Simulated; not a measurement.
# Pt4Ge4, PBE with spin-orbit coupling: a self-consistent calculation at fixed positions

Program: an electronic-structure code (development build), plane waves with its own PAW datasets. The cell is strained, with displaced atoms. It was generated, and needn't be a real material.

## Input

Lengths are in Å, energies in eV and positions fractional. Keys for the starting density, mixing and convergence are left out.

```yaml
crystal:
  lattice:
    - [6.270469, 0.026413, 0.054917]
    - [0.024868, 5.782703, -0.119705]
    - [0.033385, -0.07729, 3.80565]
  atoms:
    - { symbol: Pt, position: [0.187906, 0.023976, 0.286599] }
    - { symbol: Pt, position: [0.819044, 0.997776, 0.767139] }
    - { symbol: Pt, position: [0.693085, 0.489724, 0.750848] }
    - { symbol: Pt, position: [0.313161, 0.513886, 0.249045] }
    - { symbol: Ge, position: [0.584661, 0.209485, 0.242129] }
    - { symbol: Ge, position: [0.413557, 0.799716, 0.785105] }
    - { symbol: Ge, position: [0.071242, 0.295717, 0.752765] }
    - { symbol: Ge, position: [0.910174, 0.702322, 0.250989] }
kpoints:
  mp_grid: { grid: [3, 3, 5], shift: [0.0, 0.5, 0.0] }
magnetization:
  noncollinear: true
  spin_orbit: true
scf:
  occupations: { method: fermi_dirac }
hamiltonian:
  pseudopotentials: { kind: paw_fr }
  xc: pbe
basis:
  ecutwfc: 420
```

## Result

- Free energy: -67413.8060 eV per cell, -8426.7258 eV per atom (its zero depends on the PAW datasets)
- Energy extrapolated to zero smearing: -67413.7590 eV per cell
- Valence electrons: 128
- k-points at the start of the run: 23
- Spin: spinor wavefunctions, with every site's spin moment under 0.01 μB

Electrons near each atom are the smooth valence density's integral over a sphere (radii in Å: Pt 1.40, Ge 1.40). The spheres may overlap, only waves up to 11 Å⁻¹ are summed, and the values aren't ionic charges.

| Atom | Electrons |
|---|---|
| Pt 1 | 17.10 |
| Pt 2 | 17.13 |
| Pt 3 | 17.14 |
| Pt 4 | 17.06 |
| Ge 5 | 13.08 |
| Ge 6 | 13.01 |
| Ge 7 | 13.23 |
| Ge 8 | 13.00 |

Long-wave Fourier components of the smooth valence density, as its integral over the cell times exp(-iG·r), in electrons:

| h k l | d, Å | Re | Im |
|---|---|---|---|
| 1 0 0 | 6.270 | 1.38 | 1.10 |
| 0 1 0 | 5.779 | -0.32 | -2.02 |
| 1 1 0 | 4.269 | 10.5 | -2.36 |
| 1 -1 0 | 4.230 | 9.49 | 0.22 |
| 0 0 1 | 3.803 | 1.60 | 0.03 |
| 1 0 1 | 3.277 | -25.6 | 4.44 |
| 0 1 -1 | 3.238 | -0.85 | 0.84 |
| 1 0 -1 | 3.226 | 19.7 | 0.76 |
| 2 0 0 | 3.135 | -11.9 | 2.65 |
| 0 1 1 | 3.118 | -0.61 | 2.69 |
| 0 2 0 | 2.889 | 9.61 | -2.59 |
| 1 -1 1 | 2.889 | -31.7 | 2.18 |
| 1 1 -1 | 2.865 | -29.8 | 0.04 |
| 1 1 1 | 2.814 | 30.5 | 3.18 |

This state isn't known to be the ground state.
